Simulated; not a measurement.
# Ru2Pr2Si2, r2SCAN: a self-consistent calculation at fixed positions

Program: an electronic-structure code (development build), plane waves with its own PAW datasets. The cell is strained, with displaced atoms. It was generated, and needn't be a real material.

## Input

Lengths are in Å, energies in eV and positions fractional. Keys for the starting density, mixing and convergence are left out.

```yaml
crystal:
  lattice:
    - [4.036779, -0.006903, -0.019532]
    - [-0.006903, 4.012468, 0.014846]
    - [-0.032057, 0.024366, 6.720559]
  atoms:
    - { symbol: Ru, position: [0.761816, 0.227644, 0.018908] }
    - { symbol: Ru, position: [0.264308, 0.780801, 0.000698] }
    - { symbol: Pr, position: [0.192218, 0.197689, 0.674621] }
    - { symbol: Pr, position: [0.743343, 0.746155, 0.318419] }
    - { symbol: Si, position: [0.293018, 0.298614, 0.141002] }
    - { symbol: Si, position: [0.786528, 0.676124, 0.814056] }
kpoints:
  mp_grid: { grid: [5, 5, 3], shift: [0.0, 0.0, 0.0] }
magnetization:
  spin_polarized: false
scf:
  occupations: { method: fermi_dirac }
  lower_state_search: standard
hamiltonian:
  pseudopotentials: { kind: paw }
  xc: r2scan
basis:
  ecutwfc: 500
```

## Result

- Free energy: -26956.8774 eV per cell, -4492.8129 eV per atom (its zero depends on the PAW datasets)
- Energy extrapolated to zero smearing: -26956.6071 eV per cell
- Valence electrons: 66
- k-points at the start of the run: 38
- Spin: not polarised

Electrons near each atom are the smooth valence density's integral over a sphere (radii in Å: Ru 1.40, Pr 1.40, Si 1.40). The spheres may overlap, only waves up to 11 Å⁻¹ are summed, and the values aren't ionic charges.

| Atom | Electrons |
|---|---|
| Ru 1 | 15.98 |
| Ru 2 | 15.93 |
| Pr 3 | 10.60 |
| Pr 4 | 10.60 |
| Si 5 | 4.86 |
| Si 6 | 4.03 |

Long-wave Fourier components of the smooth valence density, as its integral over the cell times exp(-iG·r), in electrons:

| h k l | d, Å | Re | Im |
|---|---|---|---|
| 0 0 1 | 6.720 | 22.6 | -1.52 |
| 1 0 0 | 4.037 | 2.22 | 0.57 |
| 0 1 0 | 4.012 | 4.75 | 0.19 |
| 1 0 -1 | 3.475 | -11.7 | -3.44 |
| 0 1 1 | 3.456 | 10.2 | 1.29 |
| 1 0 1 | 3.446 | 9.03 | 2.66 |
| 0 1 -1 | 3.434 | -5.83 | -1.95 |
| 0 0 2 | 3.360 | 11.4 | -3.45 |
| 1 -1 0 | 2.850 | -6.35 | 0.63 |
| 1 1 0 | 2.841 | 7.35 | -5.20 |
| 1 -1 -1 | 2.636 | -20.6 | -0.20 |
| 1 1 -1 | 2.618 | 16.5 | -0.06 |
| 1 1 1 | 2.615 | 22.1 | -0.48 |
| 1 -1 1 | 2.613 | -19.2 | 1.47 |

This state isn't known to be the ground state.
